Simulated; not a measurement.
# Mn2Se2, PBE +U: a self-consistent calculation at fixed positions

Program: an electronic-structure code (development build), plane waves with its own PAW datasets. The cell is a known structure type with other elements put in, at an estimated volume. It was generated, and needn't be a real material.

## Input

Lengths are in Å, energies in eV and positions fractional. Keys for the starting density, mixing and convergence are left out.

```yaml
crystal:
  lattice:
    - [2.74600191, 2.74600191, 0.0]
    - [-2.74600191, 2.74600191, 0.0]
    - [0.0, 0.0, 5.49200381]
  atoms:
    - { symbol: Mn, position: [0.0, 0.0, 0.0], spin: 5.0 }
    - { symbol: Mn, position: [0.5, 0.5, 0.5], spin: -5.0 }
    - { symbol: Se, position: [0.0, 0.0, 0.5] }
    - { symbol: Se, position: [0.5, 0.5, 0.0] }
kpoints:
  mp_grid: { grid: [5, 5, 4], shift: [0.5, 0.5, 0.0] }
magnetization:
  spin_polarized: true
scf:
  occupations: { method: fermi_dirac }
hamiltonian:
  pseudopotentials: { kind: paw }
  xc: pbe
  hubbard:
    projectors: all-electron-ortho-atomic
    sites: [{ species: Mn, l: d, u_eff: 6.01 }]
basis:
  ecutwfc: 420
```

## Result

- Free energy: -18735.2585 eV per cell, -4683.8146 eV per atom (its zero depends on the PAW datasets)
- Energy extrapolated to zero smearing: -18735.2563 eV per cell
- Valence electrons: 62
- k-points at the start of the run: 18
- Spin: collinear
- Total spin moment of the cell: about 0.0 μB

Electrons near each atom are the smooth valence density's integral over a sphere (radii in Å: Mn 1.40, Se 1.40). The spheres may overlap, only waves up to 11 Å⁻¹ are summed, and the values aren't ionic charges. The spin moments are the program's own, from other spheres that don't overlap.

| Atom | Electrons | Spin moment, μB |
|---|---|---|
| Mn 1 | 13.74 | 4.62 |
| Mn 2 | 13.74 | -4.62 |
| Se 3 | 15.19 | -0.01 |
| Se 4 | 15.19 | 0.01 |

Long-wave Fourier components of the smooth valence density, as its integral over the cell times exp(-iG·r), in electrons:

| h k l | d, Å | Re | Im |
|---|---|---|---|
| 0 1 1 | 3.171 | -1.52 | 0.00 |
| 0 1 -1 | 3.171 | -1.52 | 0.00 |
| 1 0 1 | 3.171 | -1.52 | 0.00 |
| 1 0 -1 | 3.171 | -1.52 | 0.00 |
| 1 1 0 | 2.746 | 39.9 | 0.00 |
| 1 -1 0 | 2.746 | 39.9 | 0.00 |
| 0 0 2 | 2.746 | 39.9 | 0.00 |
| 0 2 0 | 1.942 | 29.7 | 0.00 |
| 2 0 0 | 1.942 | 29.7 | 0.00 |
| 1 1 2 | 1.942 | 29.7 | 0.00 |
| 1 1 -2 | 1.942 | 29.7 | 0.00 |
| 1 -1 2 | 1.942 | 29.7 | 0.00 |
| 1 -1 -2 | 1.942 | 29.7 | 0.00 |
| 1 2 1 | 1.656 | -0.34 | 0.00 |

This state isn't known to be the ground state.
